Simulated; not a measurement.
# TbInAu2, r2SCAN: a self-consistent calculation at fixed positions

Program: an electronic-structure code (development build), plane waves with its own PAW datasets. The cell is a known structure type with other elements put in, then strained and with its atoms displaced. It was generated, and needn't be a real material.

## Input

Lengths are in Å, energies in eV and positions fractional. Keys for the starting density, mixing and convergence are left out.

```yaml
crystal:
  lattice:
    - [-0.045609, 3.359741, 3.387081]
    - [3.433592, -0.05791, 3.399383]
    - [3.381206, 3.319658, -0.005525]
  atoms:
    - { symbol: Tb, position: [0.416381, 0.531991, 0.510847] }
    - { symbol: In, position: [0.000106, 0.043704, 0.955721] }
    - { symbol: Au, position: [0.247356, 0.263277, 0.246165] }
    - { symbol: Au, position: [0.747613, 0.754719, 0.765747] }
kpoints:
  mp_grid: { grid: [5, 5, 5], shift: [0.5, 0.5, 0.5] }
magnetization:
  spin_polarized: false
scf:
  occupations: { method: fermi_dirac, width: 0.0659 }
  lower_state_search: standard
hamiltonian:
  pseudopotentials: { kind: paw }
  xc: r2scan
basis:
  ecutwfc: 500
```

## Result

- Free energy: -41892.3201 eV per cell, -10473.0800 eV per atom (its zero depends on the PAW datasets)
- Energy extrapolated to zero smearing: -41892.2880 eV per cell
- Valence electrons: 70
- k-points at the start of the run: 63
- Spin: not polarised

Electrons near each atom are the smooth valence density's integral over a sphere (radii in Å: Tb 1.40, In 1.40, Au 1.40). The spheres may overlap, only waves up to 11 Å⁻¹ are summed, and the values aren't ionic charges.

| Atom | Electrons |
|---|---|
| Tb 1 | 17.01 |
| In 2 | 11.57 |
| Au 3 | 18.03 |
| Au 4 | 18.03 |

Long-wave Fourier components of the smooth valence density, as the integral over the cell of the density times exp(-iG·r), in electrons:

| h k l | d, Å | Re | Im |
|---|---|---|---|
| 0 1 0 | 3.971 | -5.45 | 0.30 |
| 1 0 0 | 3.951 | -2.69 | -6.99 |
| 0 0 1 | 3.890 | -3.16 | 3.39 |
| 1 1 1 | 3.881 | -5.10 | -3.40 |
| 0 1 1 | 3.429 | -5.31 | -0.92 |
| 1 1 0 | 3.396 | -5.91 | 2.86 |
| 1 0 1 | 3.368 | -6.46 | 8.44 |
| 1 -1 0 | 2.438 | 31.9 | 9.37 |
| 1 2 1 | 2.415 | 33.8 | -3.59 |
| 1 0 -1 | 2.411 | 32.2 | 4.62 |
| 0 1 -1 | 2.397 | 32.8 | -4.73 |
| 2 1 1 | 2.385 | 30.9 | 5.45 |
| 1 1 2 | 2.369 | 32.8 | 1.28 |
| 0 2 1 | 2.081 | -2.47 | 2.33 |

This state isn't known to be the ground state. Spin polarisation was switched off, and a magnetic state may lie much lower.
